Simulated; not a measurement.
# Pb4Pt4, PBE: a self-consistent calculation at fixed positions

Program: an electronic-structure code (development build), plane waves with its own PAW datasets. The cell is a slab in vacuum. It was generated, and needn't be a real material.

## Input

Lengths are in Å, energies in eV and positions fractional. Keys for the starting density, mixing and convergence are left out.

```yaml
crystal:
  lattice:
    - [4.270983, 0.0, 0.0]
    - [-2.12485, -3.723559, 0.0]
    - [0.0, 0.0, 23.192883]
  atoms:
    - { symbol: Pb, position: [0.964326, 0.999494, 0.14585] }
    - { symbol: Pb, position: [0.994927, 0.002638, 0.384296] }
    - { symbol: Pb, position: [0.012709, 0.998613, 0.027691] }
    - { symbol: Pb, position: [0.991493, 0.0239, 0.268219] }
    - { symbol: Pt, position: [0.655724, 0.34323, 0.203175] }
    - { symbol: Pt, position: [0.64412, 0.311302, 0.443801] }
    - { symbol: Pt, position: [0.336441, 0.661249, 0.08902] }
    - { symbol: Pt, position: [0.317068, 0.656992, 0.326827] }
kpoints:
  mp_grid: { grid: [5, 5, 1], shift: [0.0, 0.0, 0.0] }
magnetization:
  spin_polarized: false
scf:
  occupations: { method: fermi_dirac }
  lower_state_search: "off"
hamiltonian:
  pseudopotentials: { kind: paw }
  xc: pbe
basis:
  ecutwfc: 420
```

## Result

- Free energy: -97713.3921 eV per cell, -12214.1740 eV per atom (its zero depends on the PAW datasets)
- Energy extrapolated to zero smearing: -97713.3124 eV per cell
- Valence electrons: 128
- k-points at the start of the run: 13
- Spin: not polarised

Electrons near each atom are the smooth valence density's integral over a sphere (radii in Å: Pb 1.40, Pt 1.40). The spheres may overlap, only waves up to 11 Å⁻¹ are summed, and the values aren't ionic charges.

| Atom | Electrons |
|---|---|
| Pb 1 | 12.28 |
| Pb 2 | 12.17 |
| Pb 3 | 12.06 |
| Pb 4 | 12.24 |
| Pt 5 | 16.94 |
| Pt 6 | 16.73 |
| Pt 7 | 16.99 |
| Pt 8 | 16.99 |

Long-wave Fourier components of the smooth valence density, as its integral over the cell times exp(-iG·r), in electrons:

| h k l | d, Å | Re | Im |
|---|---|---|---|
| 0 0 1 | 23.193 | 5.36 | -84.8 |
| 0 0 2 | 11.596 | -5.86 | -0.91 |
| 0 0 3 | 7.731 | 4.39 | -27.9 |
| 0 0 4 | 5.798 | -8.72 | -1.14 |
| 0 0 5 | 4.639 | 2.94 | -11.2 |
| 0 0 6 | 3.865 | -3.64 | -0.11 |
| 0 1 0 | 3.724 | 10.2 | -2.34 |
| 1 0 0 | 3.709 | 8.75 | 0.05 |
| 1 -1 0 | 3.700 | 11.5 | 2.76 |
| 0 1 1 | 3.676 | 6.05 | 7.51 |
| 0 1 -1 | 3.676 | 7.05 | 17.7 |
| 1 0 1 | 3.663 | 8.15 | -15.5 |
| 1 0 -1 | 3.663 | 8.90 | -4.39 |
| 1 -1 1 | 3.654 | 13.1 | 4.43 |

This state isn't known to be the ground state.
